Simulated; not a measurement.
# F11NaZr2Ag, PBE: a self-consistent calculation at fixed positions

Program: an electronic-structure code (development build), plane waves with its own PAW datasets. The cell is strained, with displaced atoms. It was generated, and needn't be a real material.

## Input

Lengths are in Å, energies in eV and positions fractional. Keys for the starting density, mixing and convergence are left out.

```yaml
crystal:
  lattice:
    - [7.853044, -0.170642, -0.220684]
    - [-0.784552, 5.988362, -0.055234]
    - [-2.259654, -2.007222, 5.160792]
  atoms:
    - { symbol: F, position: [0.323417, 0.72187, 0.580656] }
    - { symbol: F, position: [0.692071, 0.244657, 0.398082] }
    - { symbol: F, position: [0.013091, 0.313777, 0.339263] }
    - { symbol: F, position: [0.010644, 0.685928, 0.663693] }
    - { symbol: Na, position: [0.987256, 0.942048, 0.972986] }
    - { symbol: F, position: [0.495115, 0.505462, 0.007332] }
    - { symbol: F, position: [0.32346, 0.243593, 0.503618] }
    - { symbol: F, position: [0.697144, 0.769495, 0.493077] }
    - { symbol: Zr, position: [0.237649, 0.512349, 0.769446] }
    - { symbol: Zr, position: [0.769423, 0.504275, 0.257794] }
    - { symbol: F, position: [0.135221, 0.256914, 0.852314] }
    - { symbol: F, position: [0.89891, 0.703941, 0.158774] }
    - { symbol: F, position: [0.691446, 0.215289, 0.948504] }
    - { symbol: F, position: [0.289001, 0.783253, 0.072451] }
    - { symbol: Ag, position: [0.502272, 0.022721, 0.482407] }
kpoints:
  mp_grid: { grid: [3, 3, 4], shift: [0.5, 0.0, 0.5] }
magnetization:
  spin_polarized: false
scf:
  occupations: { method: fermi_dirac }
  lower_state_search: "off"
hamiltonian:
  pseudopotentials: { kind: paw }
  xc: pbe
basis:
  ecutwfc: 420
```

## Result

- Free energy: -26351.0397 eV per cell, -1756.7360 eV per atom (its zero depends on the PAW datasets)
- Energy extrapolated to zero smearing: -26350.9538 eV per cell
- Valence electrons: 129
- k-points at the start of the run: 18
- Spin: not polarised

Electrons near each atom are the smooth valence density's integral over a sphere (radii in Å: F 0.96, Na 1.40, Zr 1.40, Ag 1.40). The spheres may overlap, only waves up to 11 Å⁻¹ are summed, and the values aren't ionic charges.

| Atom | Electrons |
|---|---|
| F 1 | 6.67 |
| F 2 | 6.71 |
| F 3 | 6.69 |
| F 4 | 6.76 |
| Na 5 | 8.30 |
| F 6 | 6.80 |
| F 7 | 6.66 |
| F 8 | 6.69 |
| Zr 9 | 10.50 |
| Zr 10 | 10.58 |
| F 11 | 6.74 |
| F 12 | 6.79 |
| F 13 | 6.75 |
| F 14 | 6.78 |
| Ag 15 | 17.78 |

Long-wave Fourier components of the smooth valence density, as its integral over the cell times exp(-iG·r), in electrons:

| h k l | d, Å | Re | Im |
|---|---|---|---|
| 1 0 0 | 6.882 | -5.08 | -1.13 |
| 0 1 0 | 5.506 | -5.37 | 1.17 |
| 1 0 -1 | 5.468 | -5.17 | -3.69 |
| 1 -1 0 | 5.122 | -15.0 | -4.28 |
| 0 0 1 | 5.068 | -12.6 | -2.65 |
| 0 1 -1 | 4.756 | -8.92 | 3.71 |
| 1 1 -1 | 4.276 | 55.9 | -2.58 |
| 1 1 0 | 3.777 | -6.50 | 8.13 |
| 2 0 -1 | 3.774 | -10.9 | -0.44 |
| 1 -1 1 | 3.629 | 5.20 | 3.27 |
| 1 -1 -1 | 3.577 | 33.7 | -6.12 |
| 2 0 0 | 3.441 | 0.38 | 0.36 |
| 2 -1 0 | 3.420 | 38.3 | -3.91 |
| 1 0 1 | 3.397 | 39.6 | 0.53 |

This state isn't known to be the ground state.
